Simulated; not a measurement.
# Mn2Ga4, a composed functional: a self-consistent calculation at fixed positions

Program: an electronic-structure code (development build), plane waves with its own PAW datasets. The cell is a known structure type with other elements put in, at an estimated volume. It was generated, and needn't be a real material.

## Input

Lengths are in Å, energies in eV and positions fractional. Keys for the starting density, mixing and convergence are left out.

```yaml
crystal:
  lattice:
    - [5.42334, 0.0, 0.0]
    - [0.0, 5.42334, 0.0]
    - [0.0, 0.0, 3.683994]
  atoms:
    - { symbol: Mn, position: [0.0, 0.0, 0.0] }
    - { symbol: Mn, position: [0.5, 0.5, 0.5] }
    - { symbol: Ga, position: [0.3053, 0.3053, 0.0] }
    - { symbol: Ga, position: [0.1947, 0.8053, 0.5] }
    - { symbol: Ga, position: [0.6947, 0.6947, 0.0] }
    - { symbol: Ga, position: [0.8053, 0.1947, 0.5] }
kpoints:
  mp_grid: { grid: [2, 2, 4], shift: [0, 0, 0] }
magnetization:
  spin_polarized: false
scf:
  occupations: { method: gaussian, width: 0.014 }
hamiltonian:
  pseudopotentials: { kind: paw }
  xc: { exchange: pbesol, correlation: pbesol, exx: { coeff: 0.353 } }
basis:
  ecutwfc: 420
```

## Result

The hybrid ran on the mesh above. Its free energy and density were then corrected to a 4×4×5 mesh, by adding the change that a PBEsol run showed between the two meshes.

- Free energy: -22790.6647 eV per cell, -3798.4441 eV per atom (its zero depends on the PAW datasets)
- Valence electrons: 82
- k-points at the start of the run: 9
- Spin: not polarised

Electrons near each atom are the smooth valence density's integral over a sphere (radii in Å: Mn 1.40, Ga 1.40). The spheres may overlap, only waves up to 11 Å⁻¹ are summed, and the values aren't ionic charges.

| Atom | Electrons |
|---|---|
| Mn 1 | 14.92 |
| Mn 2 | 14.92 |
| Ga 3 | 12.08 |
| Ga 4 | 12.08 |
| Ga 5 | 12.08 |
| Ga 6 | 12.08 |

Long-wave Fourier components of the smooth valence density, as its integral over the cell times exp(-iG·r), in electrons:

| h k l | d, Å | Re | Im |
|---|---|---|---|
| 1 1 0 | 3.835 | 28.6 | 0.00 |
| 1 -1 0 | 3.835 | 28.6 | 0.00 |
| 0 1 1 | 3.047 | 8.68 | 0.00 |
| 0 1 -1 | 3.047 | 8.68 | 0.00 |
| 1 0 1 | 3.047 | 8.68 | 0.00 |
| 1 0 -1 | 3.047 | 8.68 | 0.00 |
| 0 2 0 | 2.712 | -6.85 | 0.00 |
| 2 0 0 | 2.712 | -6.85 | 0.00 |
| 1 1 1 | 2.657 | -30.0 | 0.00 |
| 1 1 -1 | 2.657 | -30.0 | 0.00 |
| 1 -1 1 | 2.657 | 30.0 | 0.00 |
| 1 -1 -1 | 2.657 | 30.0 | 0.00 |
| 1 2 0 | 2.425 | 18.8 | 0.00 |
| 1 -2 0 | 2.425 | -18.8 | 0.00 |

This state isn't known to be the ground state.
